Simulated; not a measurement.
# SnF2N2H4, r2SCAN: a self-consistent calculation at fixed positions

Program: an electronic-structure code (development build), plane waves with its own PAW datasets. The cell is strained, with displaced atoms. It was generated, and needn't be a real material.

## Input

Lengths are in Å, energies in eV and positions fractional. Keys for the starting density, mixing and convergence are left out.

```yaml
crystal:
  lattice:
    - [-0.01472, 3.270228, -0.014052]
    - [5.387767, -1.659339, 0.060006]
    - [1.325722, 0.014804, -4.80982]
  atoms:
    - { symbol: Sn, position: [0.040826, 0.997512, 0.99936] }
    - { symbol: F, position: [0.910958, 0.760933, 0.754112] }
    - { symbol: F, position: [0.137029, 0.227779, 0.248925] }
    - { symbol: "N", position: [0.609306, 0.198649, 0.774707] }
    - { symbol: "N", position: [0.409023, 0.790795, 0.245961] }
    - { symbol: H, position: [0.605979, 0.235112, 0.55969] }
    - { symbol: H, position: [0.396682, 0.76931, 0.428071] }
    - { symbol: H, position: [0.689039, 0.402134, 0.804907] }
    - { symbol: H, position: [0.330351, 0.591154, 0.233543] }
kpoints:
  mp_grid: { grid: [6, 4, 4], shift: [0.0, 0.5, 0.5] }
magnetization:
  spin_polarized: false
scf:
  occupations: { method: fermi_dirac }
  lower_state_search: "off"
hamiltonian:
  pseudopotentials: { kind: paw }
  xc: r2scan
basis:
  ecutwfc: 500
```

## Result

- Free energy: -8494.3191 eV per cell, -943.8132 eV per atom (its zero depends on the PAW datasets)
- Energy extrapolated to zero smearing: -8494.3191 eV per cell
- Valence electrons: 42
- k-points at the start of the run: 48
- Spin: not polarised

Electrons near each atom are the smooth valence density's integral over a sphere (radii in Å: Sn 1.40, F 0.96, N 1.02, H 0.66). The spheres may overlap, only waves up to 11 Å⁻¹ are summed, and the values aren't ionic charges.

| Atom | Electrons |
|---|---|
| Sn 1 | 12.75 |
| F 2 | 6.76 |
| F 3 | 6.76 |
| N 4 | 5.29 |
| N 5 | 5.44 |
| H 6 | 0.90 |
| H 7 | 1.24 |
| H 8 | 0.75 |
| H 9 | 0.82 |

Long-wave Fourier components of the smooth valence density, as its integral over the cell times exp(-iG·r), in electrons:

| h k l | d, Å | Re | Im |
|---|---|---|---|
| 0 1 0 | 5.201 | 13.9 | 0.32 |
| 0 0 1 | 4.822 | 10.7 | -0.14 |
| 0 1 1 | 4.098 | 6.70 | -0.45 |
| 0 1 -1 | 3.156 | 11.4 | -0.16 |
| 1 -1 0 | 3.129 | 9.39 | -3.18 |
| 1 0 0 | 3.110 | 9.29 | -3.04 |
| 1 0 1 | 2.721 | -4.09 | -0.06 |
| 1 -1 -1 | 2.712 | -4.81 | -0.76 |
| 0 2 0 | 2.600 | -8.57 | -0.78 |
| 0 2 1 | 2.582 | 7.96 | 0.22 |
| 1 -1 1 | 2.546 | 18.4 | -3.82 |
| 1 0 -1 | 2.518 | 17.8 | -2.70 |
| 0 1 2 | 2.439 | 5.04 | -0.04 |
| 0 0 2 | 2.411 | -8.67 | 1.19 |

This state isn't known to be the ground state.
